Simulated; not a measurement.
# Pt2F8, r2SCAN: a self-consistent calculation at fixed positions

Program: an electronic-structure code (development build), plane waves with its own PAW datasets. The cell is a slab in vacuum. It was generated, and needn't be a real material.

## Input

Lengths are in Å, energies in eV and positions fractional. Keys for the starting density, mixing and convergence are left out.

```yaml
crystal:
  lattice:
    - [5.347973, 0.0, 0.0]
    - [-2.388342, -4.807161, 0.0]
    - [0.0, 0.0, 21.20084844]
  atoms:
    - { symbol: Pt, position: [0.792525, 0.772921, 0.49230455] }
    - { symbol: Pt, position: [0.787373, 0.311951, 0.59907265] }
    - { symbol: F, position: [0.635693, 0.917265, 0.55303304] }
    - { symbol: F, position: [0.849887, 0.657552, 0.42715765] }
    - { symbol: F, position: [0.601957, 0.40698, 0.5301899] }
    - { symbol: F, position: [0.405659, 0.651986, 0.45340351] }
    - { symbol: F, position: [0.059577, 0.387077, 0.56329338] }
    - { symbol: F, position: [0.386887, 0.084907, 0.40092735] }
    - { symbol: F, position: [0.120398, 0.931289, 0.52144414] }
    - { symbol: F, position: [0.90686, 0.140616, 0.44908161] }
kpoints:
  mp_grid: { grid: [4, 4, 1], shift: [0.0, 0.0, 0.0] }
magnetization:
  spin_polarized: false
scf:
  occupations: { method: gaussian, width: 0.2997 }
  lower_state_search: "off"
hamiltonian:
  pseudopotentials: { kind: paw }
  xc: r2scan
efield:
  axis: 3
  dipole_correction: true
  amplitude: -0.283
basis:
  ecutwfc: 500
```

## Result

- Free energy: -31527.6115 eV per cell, -3152.7612 eV per atom (its zero depends on the PAW datasets)
- Energy extrapolated to zero smearing: -31527.3911 eV per cell
- Valence electrons: 92
- k-points at the start of the run: 10
- Spin: not polarised

Electrons near each atom are the smooth valence density's integral over a sphere (radii in Å: Pt 1.40, F 0.96). The spheres may overlap, only waves up to 11 Å⁻¹ are summed, and the values aren't ionic charges.

| Atom | Electrons |
|---|---|
| Pt 1 | 19.07 |
| Pt 2 | 18.35 |
| F 3 | 6.80 |
| F 4 | 7.00 |
| F 5 | 6.77 |
| F 6 | 6.60 |
| F 7 | 7.21 |
| F 8 | 6.35 |
| F 9 | 6.89 |
| F 10 | 6.59 |

Long-wave Fourier components of the smooth valence density, as the integral over the cell of the density times exp(-iG·r), in electrons:

| h k l | d, Å | Re | Im |
|---|---|---|---|
| 0 0 1 | 21.201 | -84.1 | 5.23 |
| 0 0 2 | 10.600 | 63.2 | -8.06 |
| 0 0 3 | 7.067 | -36.4 | 7.49 |
| 0 0 4 | 5.300 | 11.8 | -4.39 |
| 0 1 0 | 4.807 | 0.18 | 1.28 |
| 1 0 0 | 4.789 | 7.14 | 30.3 |
| 0 1 1 | 4.688 | 8.84 | -9.38 |
| 0 1 -1 | 4.688 | -10.1 | 1.46 |
| 1 0 1 | 4.672 | -15.1 | -24.1 |
| 1 0 -1 | 4.672 | 1.69 | -30.9 |
| 1 -1 0 | 4.554 | 0.96 | -2.93 |
| 1 -1 1 | 4.452 | -7.19 | -7.56 |
| 1 -1 -1 | 4.452 | -0.59 | 11.5 |
| 0 1 2 | 4.378 | -14.0 | 19.0 |

This state isn't known to be the ground state.
